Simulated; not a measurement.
# O4CaGeLi2, PBE: a self-consistent calculation at fixed positions

Program: an electronic-structure code (development build), plane waves with its own PAW datasets. The cell matches entry 1529969 of the Crystallography Open Database, at 1.041 times its volume per atom.

## Input

Lengths are in Å, energies in eV and positions fractional. Keys for the starting density, mixing and convergence are left out.

```yaml
crystal:
  lattice:
    - [-2.60536101, 2.60536101, 3.34222056]
    - [2.60536101, -2.60536101, 3.34222056]
    - [2.60536101, 2.60536101, -3.34222056]
  atoms:
    - { symbol: O, position: [0.348, 0.348, 0.398] }
    - { symbol: O, position: [0.652, 0.05, 0.0] }
    - { symbol: O, position: [0.95, 0.95, 0.602] }
    - { symbol: O, position: [0.05, 0.652, 0.0] }
    - { symbol: Ca, position: [0.5, 0.5, 0.0] }
    - { symbol: Ge, position: [0.0, 0.0, 0.0] }
    - { symbol: Li, position: [0.75, 0.25, 0.5] }
    - { symbol: Li, position: [0.25, 0.75, 0.5] }
kpoints:
  mp_grid: { grid: [5, 5, 5], shift: [0.5, 0.5, 0.5] }
magnetization:
  spin_polarized: false
scf:
  occupations: { method: fermi_dirac }
hamiltonian:
  pseudopotentials: { kind: paw }
  xc: pbe
basis:
  ecutwfc: 420
```

## Result

- Free energy: -8799.0446 eV per cell, -1099.8806 eV per atom (its zero depends on the PAW datasets)
- Energy extrapolated to zero smearing: -8799.0446 eV per cell
- Valence electrons: 54
- k-points at the start of the run: 18
- Spin: not polarised

Electrons near each atom are the smooth valence density's integral over a sphere (radii in Å: O 0.95, Ca 1.40, Ge 1.40, Li 1.40). The spheres may overlap, only waves up to 11 Å⁻¹ are summed, and the values aren't ionic charges.

| Atom | Electrons |
|---|---|
| O 1 | 5.75 |
| O 2 | 5.75 |
| O 3 | 5.75 |
| O 4 | 5.75 |
| Ca 5 | 8.47 |
| Ge 6 | 14.90 |
| Li 7 | 3.56 |
| Li 8 | 3.56 |

Long-wave Fourier components of the smooth valence density, as its integral over the cell times exp(-iG·r), in electrons:

| h k l | d, Å | Re | Im |
|---|---|---|---|
| 0 1 0 | 4.110 | 7.93 | 0.00 |
| 0 1 -1 | 4.110 | 7.93 | 0.00 |
| 1 0 0 | 4.110 | 7.93 | 0.00 |
| 1 0 -1 | 4.110 | 7.93 | 0.00 |
| 0 0 1 | 3.684 | 14.9 | 0.00 |
| 1 -1 0 | 3.684 | 14.9 | 0.00 |
| 1 1 -1 | 3.342 | 6.34 | 0.00 |
| 1 -1 1 | 2.605 | 4.06 | 0.00 |
| 1 -1 -1 | 2.605 | 4.06 | 0.00 |
| 1 1 0 | 2.475 | 16.2 | 13.5 |
| 0 2 -1 | 2.475 | 16.2 | -13.5 |
| 1 1 -2 | 2.475 | 16.2 | 13.5 |
| 2 0 -1 | 2.475 | 16.2 | -13.5 |
| 0 1 1 | 2.200 | 1.69 | 6.32 |

This state isn't known to be the ground state.
